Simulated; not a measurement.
# O6Pb2Ti2, a composed functional: a self-consistent calculation at fixed positions

Program: an electronic-structure code (development build), plane waves with its own PAW datasets. The cell matches entry 1521255 of the Crystallography Open Database, at 1.000 times its volume per atom.

## Input

Lengths are in Å, energies in eV and positions fractional. Keys for the starting density, mixing and convergence are left out.

```yaml
crystal:
  lattice:
    - [3.9039, 0.0, 0.0]
    - [0.0, 3.9039, 0.0]
    - [0.0, 0.0, 8.2696]
  atoms:
    - { symbol: O, position: [0.5, 0.0, 0.3065], spin: 0.0 }
    - { symbol: O, position: [0.5, 0.0, 0.8065], spin: 0.0 }
    - { symbol: O, position: [0.0, 0.5, 0.3065], spin: 0.0 }
    - { symbol: O, position: [0.0, 0.5, 0.8065], spin: 0.0 }
    - { symbol: O, position: [0.5, 0.5, 0.06695], spin: 0.0 }
    - { symbol: O, position: [0.5, 0.5, 0.56695], spin: 0.0 }
    - { symbol: Pb, position: [0.0, 0.0, 0.0], spin: 0.0 }
    - { symbol: Pb, position: [0.0, 0.0, 0.5], spin: 0.0 }
    - { symbol: Ti, position: [0.5, 0.5, 0.26405], spin: 1.0 }
    - { symbol: Ti, position: [0.5, 0.5, 0.76405], spin: 1.0 }
kpoints:
  mp_grid: { grid: [5, 5, 2], shift: [0.0, 0.0, 0.5] }
magnetization:
  spin_polarized: true
scf:
  occupations: { method: fermi_dirac }
hamiltonian:
  pseudopotentials: { kind: paw }
  xc: { exchange: { pbe: 0.64, rpw86: 0.36 }, correlation: pbesol }
basis:
  ecutwfc: 420
```

## Result

- Free energy: -32360.8489 eV per cell, -3236.0849 eV per atom (its zero depends on the PAW datasets)
- Energy extrapolated to zero smearing: -32360.8489 eV per cell
- Valence electrons: 88
- k-points at the start of the run: 6
- Spin: collinear, with every site's spin moment under 0.01 μB

Electrons near each atom are the smooth valence density's integral over a sphere (radii in Å: O 0.95, Pb 1.40, Ti 1.40). The spheres may overlap, only waves up to 11 Å⁻¹ are summed, and the values aren't ionic charges.

| Atom | Electrons |
|---|---|
| O 1 | 5.72 |
| O 2 | 5.72 |
| O 3 | 5.72 |
| O 4 | 5.72 |
| O 5 | 5.81 |
| O 6 | 5.81 |
| Pb 7 | 11.84 |
| Pb 8 | 11.84 |
| Ti 9 | 12.53 |
| Ti 10 | 12.53 |

Long-wave Fourier components of the smooth valence density, as its integral over the cell times exp(-iG·r), in electrons:

| h k l | d, Å | Re | Im |
|---|---|---|---|
| 0 0 2 | 4.135 | -7.06 | 8.85 |
| 0 1 0 | 3.904 | -8.72 | 0.00 |
| 1 0 0 | 3.904 | -8.72 | 0.00 |
| 0 1 2 | 2.839 | 21.9 | 4.03 |
| 0 1 -2 | 2.839 | 21.9 | -4.03 |
| 1 0 2 | 2.839 | 21.9 | 4.03 |
| 1 0 -2 | 2.839 | 21.9 | -4.03 |
| 1 1 0 | 2.760 | 18.5 | 0.00 |
| 1 -1 0 | 2.760 | 18.5 | 0.00 |
| 1 1 2 | 2.296 | 15.4 | -13.0 |
| 1 1 -2 | 2.296 | 15.4 | 13.0 |
| 1 -1 2 | 2.296 | 15.4 | -13.0 |
| 1 -1 -2 | 2.296 | 15.4 | 13.0 |
| 0 0 4 | 2.067 | 19.5 | -22.5 |

This state isn't known to be the ground state.
